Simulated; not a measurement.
# Sc6Sb2Fe, PBE: a self-consistent calculation at fixed positions

Program: an electronic-structure code (development build), plane waves with its own PAW datasets. The cell matches entry 1531851 of the Crystallography Open Database, at 0.981 times its volume per atom.

## Input

Lengths are in Å, energies in eV and positions fractional. Keys for the starting density, mixing and convergence are left out.

```yaml
crystal:
  lattice:
    - [3.769525, 6.529004, 0.0]
    - [-3.769525, 6.529004, 0.0]
    - [0.0, 0.0, 3.912118]
  atoms:
    - { symbol: Sc, position: [0.234, 0.766, 0.0] }
    - { symbol: Sc, position: [0.766, 0.0, 0.0] }
    - { symbol: Sc, position: [0.0, 0.234, 0.0] }
    - { symbol: Sb, position: [0.3333, 0.3334, 0.0] }
    - { symbol: Sb, position: [0.6667, 0.6666, 0.0] }
    - { symbol: Sc, position: [0.605, 0.395, 0.5] }
    - { symbol: Sc, position: [0.395, 0.0, 0.5] }
    - { symbol: Sc, position: [0.0, 0.605, 0.5] }
    - { symbol: Fe, position: [0.0, 0.0, 0.5] }
kpoints:
  mp_grid: { grid: [3, 3, 5], shift: [0.0, 0.0, 0.0] }
magnetization:
  spin_polarized: false
scf:
  occupations: { method: cold, width: 0.1427 }
  lower_state_search: "off"
hamiltonian:
  pseudopotentials: { kind: paw }
  xc: pbe
basis:
  ecutwfc: 420
```

## Result

- Free energy: -30269.5206 eV per cell, -3363.2801 eV per atom (its zero depends on the PAW datasets)
- Energy extrapolated to zero smearing: -30269.5194 eV per cell
- Valence electrons: 112
- k-points at the start of the run: 12
- Spin: not polarised

Electrons near each atom are the smooth valence density's integral over a sphere (radii in Å: Sc 1.40, Sb 1.40, Fe 1.40). The spheres may overlap, only waves up to 11 Å⁻¹ are summed, and the values aren't ionic charges.

| Atom | Electrons |
|---|---|
| Sc 1 | 9.66 |
| Sc 2 | 9.66 |
| Sc 3 | 9.66 |
| Sb 4 | 13.36 |
| Sb 5 | 13.36 |
| Sc 6 | 9.49 |
| Sc 7 | 9.49 |
| Sc 8 | 9.49 |
| Fe 9 | 15.78 |

Long-wave Fourier components of the smooth valence density, as its integral over the cell times exp(-iG·r), in electrons:

| h k l | d, Å | Re | Im |
|---|---|---|---|
| 0 1 0 | 6.529 | 7.67 | 0.00 |
| 1 0 0 | 6.529 | 7.68 | 0.00 |
| 1 1 0 | 6.529 | 7.68 | 0.00 |
| 0 0 1 | 3.912 | 8.42 | 0.00 |
| 1 -1 0 | 3.769 | 18.1 | -2.98 |
| 1 2 0 | 3.769 | 18.1 | -2.98 |
| 2 1 0 | 3.769 | 18.1 | 2.98 |
| 0 1 1 | 3.356 | -9.65 | 0.00 |
| 0 1 -1 | 3.356 | -9.65 | 0.00 |
| 1 0 1 | 3.356 | -9.64 | 0.00 |
| 1 0 -1 | 3.356 | -9.64 | 0.00 |
| 1 1 1 | 3.356 | -9.64 | 0.00 |
| 1 1 -1 | 3.356 | -9.64 | 0.00 |
| 0 2 0 | 3.264 | 6.03 | 0.00 |

This state isn't known to be the ground state.
